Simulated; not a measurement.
# O4Ca2P2Cl2, r2SCAN: a self-consistent calculation at fixed positions

Program: an electronic-structure code (development build), plane waves with its own PAW datasets. The cell is a known structure type with other elements put in, at an estimated volume. It was generated, and needn't be a real material.

## Input

Lengths are in Å, energies in eV and positions fractional. Keys for the starting density, mixing and convergence are left out.

```yaml
crystal:
  lattice:
    - [0.0, 3.878834, 0.0]
    - [5.06589, -1.939417, 0.0]
    - [2.065276, 0.0, -8.582699]
  atoms:
    - { symbol: O, position: [0.6815, 0.363, 0.9461] }
    - { symbol: O, position: [0.3185, 0.637, 0.0539] }
    - { symbol: Ca, position: [0.6079, 0.2158, 0.7065] }
    - { symbol: Ca, position: [0.3921, 0.7842, 0.2935] }
    - { symbol: P, position: [0.1372, 0.2744, 0.9999] }
    - { symbol: P, position: [0.8628, 0.7256, 0.0001] }
    - { symbol: Cl, position: [0.3354, 0.6708, 0.6245] }
    - { symbol: Cl, position: [0.6646, 0.3292, 0.3755] }
    - { symbol: O, position: [0.0253, 0.0506, 0.8367] }
    - { symbol: O, position: [0.9747, 0.9494, 0.1633] }
kpoints:
  mp_grid: { grid: [5, 4, 2], shift: [0.5, 0.5, 0.5] }
magnetization:
  spin_polarized: false
scf:
  occupations: { method: fermi_dirac }
  lower_state_search: "off"
hamiltonian:
  pseudopotentials: { kind: paw }
  xc: r2scan
basis:
  ecutwfc: 500
```

## Result

- Free energy: -9609.5702 eV per cell, -960.9570 eV per atom (its zero depends on the PAW datasets)
- Energy extrapolated to zero smearing: -9609.5662 eV per cell
- Valence electrons: 68
- k-points at the start of the run: 20
- Spin: not polarised

Electrons near each atom are the smooth valence density's integral over a sphere (radii in Å: O 0.95, Ca 1.40, P 1.39, Cl 1.28). The spheres may overlap, only waves up to 11 Å⁻¹ are summed, and the values aren't ionic charges.

| Atom | Electrons |
|---|---|
| O 1 | 5.69 |
| O 2 | 5.69 |
| Ca 3 | 8.45 |
| Ca 4 | 8.45 |
| P 5 | 4.80 |
| P 6 | 4.80 |
| Cl 7 | 6.25 |
| Cl 8 | 6.25 |
| O 9 | 5.71 |
| O 10 | 5.71 |

Long-wave Fourier components of the smooth valence density, as its integral over the cell times exp(-iG·r), in electrons:

| h k l | d, Å | Re | Im |
|---|---|---|---|
| 0 0 1 | 8.583 | 11.6 | 0.00 |
| 0 1 0 | 4.925 | 0.21 | 0.00 |
| 0 1 1 | 4.782 | 13.6 | 0.00 |
| 0 0 2 | 4.291 | -3.30 | 0.00 |
| 0 1 -1 | 3.896 | -11.7 | 0.00 |
| 0 1 2 | 3.691 | -3.62 | 0.00 |
| 1 0 0 | 3.609 | -5.98 | 0.00 |
| 1 -1 0 | 3.609 | -5.98 | 0.00 |
| 1 0 1 | 3.434 | 5.41 | 0.00 |
| 1 -1 -1 | 3.434 | 5.41 | 0.00 |
| 1 0 -1 | 3.229 | 12.8 | 0.00 |
| 1 -1 1 | 3.229 | 12.8 | 0.00 |
| 0 1 -2 | 2.915 | -18.2 | 0.00 |
| 1 0 2 | 2.887 | -3.80 | 0.00 |

This state isn't known to be the ground state.
